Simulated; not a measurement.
# Co2N6C6Na2, r2SCAN: a self-consistent calculation at fixed positions

Program: an electronic-structure code (development build), plane waves with its own PAW datasets. The cell is a known structure type with other elements put in, at an estimated volume. It was generated, and needn't be a real material.

## Input

Lengths are in Å, energies in eV and positions fractional. Keys for the starting density, mixing and convergence are left out.

```yaml
crystal:
  lattice:
    - [6.614137, 0.0, 0.0]
    - [-3.307069, 5.728017, 0.0]
    - [-3.307069, 1.909339, 6.41711]
  atoms:
    - { symbol: Co, position: [0.0, 0.0, 0.0] }
    - { symbol: Co, position: [0.5, 0.5, 0.50001] }
    - { symbol: "N", position: [0.43674, 0.27566, 0.30972] }
    - { symbol: "N", position: [0.72434, 0.85136, 0.30972] }
    - { symbol: "N", position: [0.14864, 0.56326, 0.30972] }
    - { symbol: "N", position: [0.56326, 0.72434, 0.69028] }
    - { symbol: "N", position: [0.27566, 0.14864, 0.69028] }
    - { symbol: "N", position: [0.85136, 0.43674, 0.69028] }
    - { symbol: C, position: [0.2913, 0.1839, 0.1791] }
    - { symbol: C, position: [0.8161, 0.9283, 0.1791] }
    - { symbol: C, position: [0.0717, 0.7087, 0.1791] }
    - { symbol: C, position: [0.7087, 0.8161, 0.8209] }
    - { symbol: C, position: [0.1839, 0.0717, 0.8209] }
    - { symbol: C, position: [0.9283, 0.2913, 0.8209] }
    - { symbol: Na, position: [0.19424, 0.80576, 0.58272] }
    - { symbol: Na, position: [0.80576, 0.19424, 0.41728] }
kpoints:
  mp_grid: { grid: [4, 4, 3], shift: [0.0, 0.0, 0.5] }
magnetization:
  spin_polarized: false
scf:
  occupations: { method: fermi_dirac }
  lower_state_search: "off"
hamiltonian:
  pseudopotentials: { kind: paw }
  xc: r2scan
basis:
  ecutwfc: 500
```

## Result

- Free energy: -17056.6792 eV per cell, -1066.0424 eV per atom (its zero depends on the PAW datasets)
- Energy extrapolated to zero smearing: -17056.5532 eV per cell
- Valence electrons: 106
- k-points at the start of the run: 26
- Spin: not polarised

Electrons near each atom are the smooth valence density's integral over a sphere (radii in Å: Co 1.39, N 1.02, C 1.06, Na 1.40). The spheres may overlap, only waves up to 11 Å⁻¹ are summed, and the values aren't ionic charges.

| Atom | Electrons |
|---|---|
| Co 1 | 17.91 |
| Co 2 | 16.13 |
| N 3 | 5.35 |
| N 4 | 5.35 |
| N 5 | 5.35 |
| N 6 | 5.35 |
| N 7 | 5.35 |
| N 8 | 5.35 |
| C 9 | 4.60 |
| C 10 | 4.60 |
| C 11 | 4.60 |
| C 12 | 4.60 |
| C 13 | 4.60 |
| C 14 | 4.60 |
| Na 15 | 8.22 |
| Na 16 | 8.22 |

Long-wave Fourier components of the smooth valence density, as its integral over the cell times exp(-iG·r), in electrons:

| h k l | d, Å | Re | Im |
|---|---|---|---|
| 0 0 1 | 6.417 | -15.2 | 0.00 |
| 0 1 0 | 5.490 | 8.05 | 0.00 |
| 1 0 0 | 5.490 | 8.05 | 0.00 |
| 1 -1 -1 | 5.490 | 8.05 | 0.00 |
| 0 1 1 | 4.922 | 27.0 | 0.00 |
| 1 0 -1 | 4.922 | 27.0 | 0.00 |
| 1 -1 0 | 4.922 | 27.0 | 0.00 |
| 0 1 -1 | 3.685 | 29.9 | 0.00 |
| 1 0 1 | 3.685 | 29.9 | 0.00 |
| 1 -1 -2 | 3.685 | 29.9 | 0.00 |
| 1 -2 -1 | 3.307 | 26.0 | 0.00 |
| 1 1 0 | 3.307 | 26.0 | 0.00 |
| 2 -1 -1 | 3.307 | 26.0 | 0.00 |
| 0 0 2 | 3.209 | 8.29 | 0.00 |

This state isn't known to be the ground state.
